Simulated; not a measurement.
# CaCoO3, r2SCAN: a self-consistent calculation at fixed positions

Program: an electronic-structure code (development build), plane waves with its own PAW datasets. The cell is a known structure type with other elements put in, then strained and with its atoms displaced. It was generated, and needn't be a real material.

## Input

Lengths are in Å, energies in eV and positions fractional. Keys for the starting density, mixing and convergence are left out.

```yaml
crystal:
  lattice:
    - [3.644998, -0.003399, 0.000961]
    - [-0.003399, 3.652611, 0.001669]
    - [0.000961, 0.001669, 3.647771]
  atoms:
    - { symbol: Ca, position: [0.989936, 0.990224, 0.015327] }
    - { symbol: Co, position: [0.494355, 0.505132, 0.47635] }
    - { symbol: O, position: [0.489351, 0.499713, 0.000701] }
    - { symbol: O, position: [0.979627, 0.491589, 0.51208] }
    - { symbol: O, position: [0.500768, 0.003156, 0.459339] }
kpoints:
  mp_grid: { grid: [5, 5, 5], shift: [0.5, 0.5, 0.0] }
magnetization:
  spin_polarized: false
scf:
  occupations: { method: fermi_dirac }
  lower_state_search: "off"
hamiltonian:
  pseudopotentials: { kind: paw }
  xc: r2scan
basis:
  ecutwfc: 500
```

## Result

- Free energy: -8660.2359 eV per cell, -1732.0472 eV per atom (its zero depends on the PAW datasets)
- Energy extrapolated to zero smearing: -8660.1435 eV per cell
- Valence electrons: 45
- k-points at the start of the run: 63
- Spin: not polarised

Electrons near each atom are the smooth valence density's integral over a sphere (radii in Å: Ca 1.40, Co 1.39, O 0.95). The spheres may overlap, only waves up to 11 Å⁻¹ are summed, and the values aren't ionic charges.

| Atom | Electrons |
|---|---|
| Ca 1 | 8.57 |
| Co 2 | 18.70 |
| O 3 | 5.78 |
| O 4 | 5.77 |
| O 5 | 5.77 |

Long-wave Fourier components of the smooth valence density, as the integral over the cell of the density times exp(-iG·r), in electrons:

| h k l | d, Å | Re | Im |
|---|---|---|---|
| 0 1 0 | 3.653 | -11.9 | 0.47 |
| 0 0 1 | 3.648 | -11.6 | -3.53 |
| 1 0 0 | 3.645 | -11.9 | 0.26 |
| 1 -1 0 | 2.583 | 12.2 | 0.69 |
| 0 1 1 | 2.582 | 12.2 | 0.12 |
| 0 1 -1 | 2.580 | 12.1 | 0.32 |
| 1 0 1 | 2.579 | 11.9 | 2.48 |
| 1 0 -1 | 2.578 | 12.0 | -2.68 |
| 1 1 0 | 2.578 | 12.2 | 0.29 |
| 1 -1 -1 | 2.108 | 3.56 | 1.14 |
| 1 -1 1 | 2.107 | 3.78 | -1.45 |
| 1 1 1 | 2.106 | 3.69 | -0.10 |
| 1 1 -1 | 2.104 | 3.44 | 2.48 |
| 0 2 0 | 1.826 | 19.7 | -0.01 |

This state isn't known to be the ground state. Spin polarisation was switched off, and a magnetic state may lie much lower.
